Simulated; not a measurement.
# F6FeNb, PBE +U: a self-consistent calculation at fixed positions

Program: an electronic-structure code (development build), plane waves with its own PAW datasets. The cell matches entry 1000244 of the Crystallography Open Database, at 0.989 times its volume per atom.

## Input

Lengths are in Å, energies in eV and positions fractional. Keys for the starting density, mixing and convergence are left out.

```yaml
crystal:
  lattice:
    - [2.68668299, 1.55115574, 4.69701837]
    - [-2.68668299, 1.55115574, 4.69701837]
    - [0.0, -3.10231149, 4.69701837]
  atoms:
    - { symbol: F, position: [0.3557, 0.1713, 0.7379] }
    - { symbol: F, position: [0.7379, 0.3557, 0.1713] }
    - { symbol: F, position: [0.1713, 0.7379, 0.3557] }
    - { symbol: F, position: [0.6443, 0.8287, 0.2621] }
    - { symbol: F, position: [0.2621, 0.6443, 0.8287] }
    - { symbol: F, position: [0.8287, 0.2621, 0.6443] }
    - { symbol: Fe, position: [0.0, 0.0, 0.0] }
    - { symbol: Nb, position: [0.5, 0.5, 0.5] }
kpoints:
  mp_grid: { grid: [4, 4, 4], shift: [0.5, 0.5, 0.5] }
magnetization:
  spin_polarized: true
scf:
  occupations: { method: fermi_dirac }
hamiltonian:
  pseudopotentials: { kind: paw }
  xc: pbe
  hubbard:
    projectors: all-electron-ortho-atomic
    sites: [{ species: Fe, l: d, u_eff: 6.53 }]
basis:
  ecutwfc: 420
```

## Result

- Free energy: -13885.6106 eV per cell, -1735.7013 eV per atom (its zero depends on the PAW datasets)
- Energy extrapolated to zero smearing: -13885.5268 eV per cell
- Valence electrons: 71
- k-points at the start of the run: 32 (the crystal's symmetry wasn't imposed)
- Spin: collinear
- Total spin moment of the cell: about 3.0 μB

Electrons near each atom are the smooth valence density's integral over a sphere (radii in Å: F 0.96, Fe 1.40, Nb 1.40). The spheres may overlap, only waves up to 11 Å⁻¹ are summed, and the values aren't ionic charges. The spin moments are the program's own, from other spheres that don't overlap.

| Atom | Electrons | Spin moment, μB |
|---|---|---|
| F 1 | 6.78 | 0.00 |
| F 2 | 6.78 | 0.00 |
| F 3 | 6.78 | 0.00 |
| F 4 | 6.78 | 0.00 |
| F 5 | 6.78 | 0.00 |
| F 6 | 6.78 | 0.00 |
| Fe 7 | 15.08 | 3.50 |
| Nb 8 | 12.52 | -0.43 |

Eigenvalues of the Hubbard occupation matrices (spin up; spin down):

- Fe 7 3d: 0.99 0.99 1.00 1.00 1.00; 0.03 0.03 0.06 0.08 1.00

Long-wave Fourier components of the smooth valence density, as its integral over the cell times exp(-iG·r), in electrons:

| h k l | d, Å | Re | Im |
|---|---|---|---|
| 1 1 1 | 4.697 | 0.44 | 0.00 |
| 0 1 0 | 4.419 | 1.34 | 0.00 |
| 1 0 0 | 4.419 | 1.37 | 0.00 |
| 0 0 1 | 4.419 | 1.34 | 0.00 |
| 0 1 1 | 3.883 | 29.2 | 0.00 |
| 1 0 1 | 3.883 | 29.3 | 0.00 |
| 1 1 0 | 3.883 | 29.2 | 0.00 |
| 1 2 1 | 2.809 | 10.2 | 0.00 |
| 2 1 1 | 2.809 | 10.3 | 0.00 |
| 1 1 2 | 2.809 | 10.3 | 0.00 |
| 1 -1 0 | 2.687 | 3.64 | 0.00 |
| 1 0 -1 | 2.687 | 3.60 | 0.00 |
| 0 1 -1 | 2.687 | 3.60 | 0.00 |
| 1 2 2 | 2.411 | 5.50 | 0.00 |

This state isn't known to be the ground state.
